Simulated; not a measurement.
# BiCsCl3, PBE: a self-consistent calculation at fixed positions

Program: an electronic-structure code (development build), plane waves with its own PAW datasets. The cell is a known structure type with other elements put in, at an estimated volume. It was generated, and needn't be a real material.

## Input

Lengths are in Å, energies in eV and positions fractional. Keys for the starting density, mixing and convergence are left out.

```yaml
crystal:
  lattice:
    - [5.535538, 0.0, 0.0]
    - [0.0, 5.535538, 0.0]
    - [0.0, 0.0, 5.535538]
  atoms:
    - { symbol: Bi, position: [0.5, 0.5, 0.5] }
    - { symbol: Cs, position: [0.0, 0.0, 0.0] }
    - { symbol: Cl, position: [0.0, 0.5, 0.5] }
    - { symbol: Cl, position: [0.5, 0.0, 0.5] }
    - { symbol: Cl, position: [0.5, 0.5, 0.0] }
kpoints:
  mp_grid: { grid: [3, 3, 3], shift: [0.0, 0.0, 0.0] }
magnetization:
  spin_polarized: false
scf:
  occupations: { method: fermi_dirac, width: 0.0824 }
  lower_state_search: "off"
hamiltonian:
  pseudopotentials: { kind: paw }
  xc: pbe
basis:
  ecutwfc: 420
```

## Result

- Free energy: -21311.4082 eV per cell, -4262.2816 eV per atom (its zero depends on the PAW datasets)
- Energy extrapolated to zero smearing: -21311.3644 eV per cell
- Valence electrons: 45
- k-points at the start of the run: 4
- Spin: not polarised

Electrons near each atom are the smooth valence density's integral over a sphere (radii in Å: Bi 1.40, Cs 1.40, Cl 1.28). The spheres may overlap, only waves up to 11 Å⁻¹ are summed, and the values aren't ionic charges.

| Atom | Electrons |
|---|---|
| Bi 1 | 12.68 |
| Cs 2 | 6.67 |
| Cl 3 | 6.21 |
| Cl 4 | 6.21 |
| Cl 5 | 6.21 |

Long-wave Fourier components of the smooth valence density, as its integral over the cell times exp(-iG·r), in electrons:

| h k l | d, Å | Re | Im |
|---|---|---|---|
| 0 0 1 | 5.535 | -11.5 | 0.00 |
| 0 1 0 | 5.535 | -11.5 | 0.00 |
| 1 0 0 | 5.535 | -11.5 | 0.00 |
| 0 1 1 | 3.914 | 9.65 | 0.00 |
| 0 1 -1 | 3.914 | 9.65 | 0.00 |
| 1 0 1 | 3.914 | 9.65 | 0.00 |
| 1 0 -1 | 3.914 | 9.65 | 0.00 |
| 1 1 0 | 3.914 | 9.65 | 0.00 |
| 1 -1 0 | 3.914 | 9.65 | 0.00 |
| 1 1 1 | 3.196 | 6.52 | 0.00 |
| 1 1 -1 | 3.196 | 6.52 | 0.00 |
| 1 -1 1 | 3.196 | 6.52 | 0.00 |
| 1 -1 -1 | 3.196 | 6.52 | 0.00 |
| 0 0 2 | 2.768 | 19.0 | 0.00 |

This state isn't known to be the ground state.
